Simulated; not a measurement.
# Sb6P2, a composed functional: a self-consistent calculation at fixed positions

Program: an electronic-structure code (development build), plane waves with its own PAW datasets. The cell is a known structure type with other elements put in, then strained and with its atoms displaced. It was generated, and needn't be a real material.

## Input

Lengths are in Å, energies in eV and positions fractional. Keys for the starting density, mixing and convergence are left out.

```yaml
crystal:
  lattice:
    - [3.98737, 2.302472, 3.790992]
    - [-3.978294, 2.296019, 3.785359]
    - [-0.00105, -4.588525, 3.782118]
  atoms:
    - { symbol: Sb, position: [0.775117, 0.252492, 0.767021] }
    - { symbol: Sb, position: [0.791115, 0.779665, 0.269207] }
    - { symbol: Sb, position: [0.232809, 0.817733, 0.808381] }
    - { symbol: Sb, position: [0.222363, 0.723266, 0.198267] }
    - { symbol: Sb, position: [0.751872, 0.206539, 0.242716] }
    - { symbol: Sb, position: [0.175353, 0.222141, 0.74944] }
    - { symbol: P, position: [0.263516, 0.264909, 0.314263] }
    - { symbol: P, position: [0.754743, 0.719854, 0.715735] }
kpoints:
  mp_grid: { grid: [3, 3, 3], shift: [0.0, 0.0, 0.5] }
magnetization:
  spin_polarized: false
scf:
  occupations: { method: fermi_dirac }
  lower_state_search: "off"
hamiltonian:
  pseudopotentials: { kind: paw }
  xc: { exchange: r2scan, correlation: pbe }
basis:
  ecutwfc: 500
```

## Result

- Free energy: -40503.7532 eV per cell, -5062.9692 eV per atom (its zero depends on the PAW datasets)
- Energy extrapolated to zero smearing: -40503.7239 eV per cell
- Valence electrons: 100
- k-points at the start of the run: 14
- Spin: not polarised

Electrons near each atom are the smooth valence density's integral over a sphere (radii in Å: Sb 1.40, P 1.39). The spheres may overlap, only waves up to 11 Å⁻¹ are summed, and the values aren't ionic charges.

| Atom | Electrons |
|---|---|
| Sb 1 | 13.30 |
| Sb 2 | 13.33 |
| Sb 3 | 13.53 |
| Sb 4 | 13.44 |
| Sb 5 | 13.18 |
| Sb 6 | 13.56 |
| P 7 | 4.28 |
| P 8 | 4.25 |

Long-wave Fourier components of the smooth valence density, as its integral over the cell times exp(-iG·r), in electrons:

| h k l | d, Å | Re | Im |
|---|---|---|---|
| 1 0 0 | 5.903 | 14.4 | 1.01 |
| 0 1 0 | 5.891 | 9.81 | -0.84 |
| 0 0 1 | 5.885 | 6.64 | 0.09 |
| 1 1 0 | 4.386 | 18.2 | -0.68 |
| 1 0 1 | 4.383 | 16.3 | -3.13 |
| 0 1 1 | 4.381 | 18.9 | 7.25 |
| 1 -1 0 | 3.983 | -14.5 | 0.77 |
| 1 0 -1 | 3.981 | -13.9 | -9.59 |
| 0 1 -1 | 3.975 | -16.0 | 2.11 |
| 1 1 1 | 3.786 | 33.1 | 0.20 |
| 1 -1 -1 | 3.299 | -12.6 | -2.23 |
| 1 -1 1 | 3.297 | -7.04 | -0.46 |
| 1 1 -1 | 3.297 | -10.5 | -1.56 |
| 2 0 0 | 2.951 | -50.0 | -4.32 |

This state isn't known to be the ground state.
